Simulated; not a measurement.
# Si2Ru2Gd, PBE +U: a self-consistent calculation at fixed positions

Program: an electronic-structure code (development build), plane waves with its own PAW datasets. The cell is a known structure type with other elements put in, at an estimated volume. It was generated, and needn't be a real material.

## Input

Lengths are in Å, energies in eV and positions fractional. Keys for the starting density, mixing and convergence are left out.

```yaml
crystal:
  lattice:
    - [0.0, 4.017058, 0.0]
    - [4.017058, 0.0, 0.0]
    - [2.008529, 2.008529, -5.039675]
  atoms:
    - { symbol: Si, position: [0.38, 0.38, 0.24] }
    - { symbol: Si, position: [0.62, 0.62, 0.76] }
    - { symbol: Ru, position: [0.75, 0.25, 0.5] }
    - { symbol: Ru, position: [0.25, 0.75, 0.5] }
    - { symbol: Gd, position: [0.0, 0.0, 0.0] }
kpoints:
  mp_grid: { grid: [5, 5, 4], shift: [0.0, 0.0, 0.5] }
magnetization:
  spin_polarized: false
scf:
  occupations: { method: gaussian, width: 0.01 }
hamiltonian:
  pseudopotentials: { kind: paw }
  xc: pbe
  hubbard:
    projectors: all-electron-ortho-atomic
    sites:
      - { species: Gd, l: f, u_eff: 3.51 }
      - { species: Ru, l: d, u_eff: 2.32 }
basis:
  ecutwfc: 420
```

## Result

- Free energy: -22352.4781 eV per cell, -4470.4956 eV per atom (its zero depends on the PAW datasets)
- Energy extrapolated to zero smearing: -22352.4781 eV per cell
- Valence electrons: 58
- k-points at the start of the run: 50 (the crystal's symmetry wasn't imposed)
- Spin: not polarised

Electrons near each atom are the smooth valence density's integral over a sphere (radii in Å: Si 1.40, Ru 1.40, Gd 1.40). The spheres may overlap, only waves up to 11 Å⁻¹ are summed, and the values aren't ionic charges.

| Atom | Electrons |
|---|---|
| Si 1 | 3.97 |
| Si 2 | 3.97 |
| Ru 3 | 15.51 |
| Ru 4 | 15.51 |
| Gd 5 | 15.94 |

Eigenvalues of the Hubbard occupation matrices (for one spin):

- Ru 3 4d: 0.68 0.75 0.76 0.78 0.81
- Ru 4 4d: 0.68 0.75 0.76 0.78 0.81
- Gd 5 4f: 0.00 0.00 0.01 0.93 0.95 0.95 0.97

Long-wave Fourier components of the smooth valence density, as its integral over the cell times exp(-iG·r), in electrons:

| h k l | d, Å | Re | Im |
|---|---|---|---|
| 0 0 1 | 5.040 | -11.9 | 0.00 |
| 0 1 0 | 3.732 | 9.85 | 0.00 |
| 0 1 1 | 3.732 | 9.85 | 0.00 |
| 1 0 0 | 3.732 | 9.85 | 0.00 |
| 1 0 1 | 3.732 | 9.85 | 0.00 |
| 1 1 1 | 2.841 | -6.50 | 0.00 |
| 1 -1 0 | 2.841 | -6.49 | 0.00 |
| 0 1 2 | 2.577 | 10.0 | 0.00 |
| 0 1 -1 | 2.577 | 10.0 | 0.00 |
| 1 0 2 | 2.577 | 10.0 | 0.00 |
| 1 0 -1 | 2.577 | 10.0 | 0.00 |
| 0 0 2 | 2.520 | 23.8 | 0.00 |
| 1 1 0 | 2.474 | 24.6 | 0.00 |
| 1 1 2 | 2.474 | 24.6 | 0.00 |

This state isn't known to be the ground state.
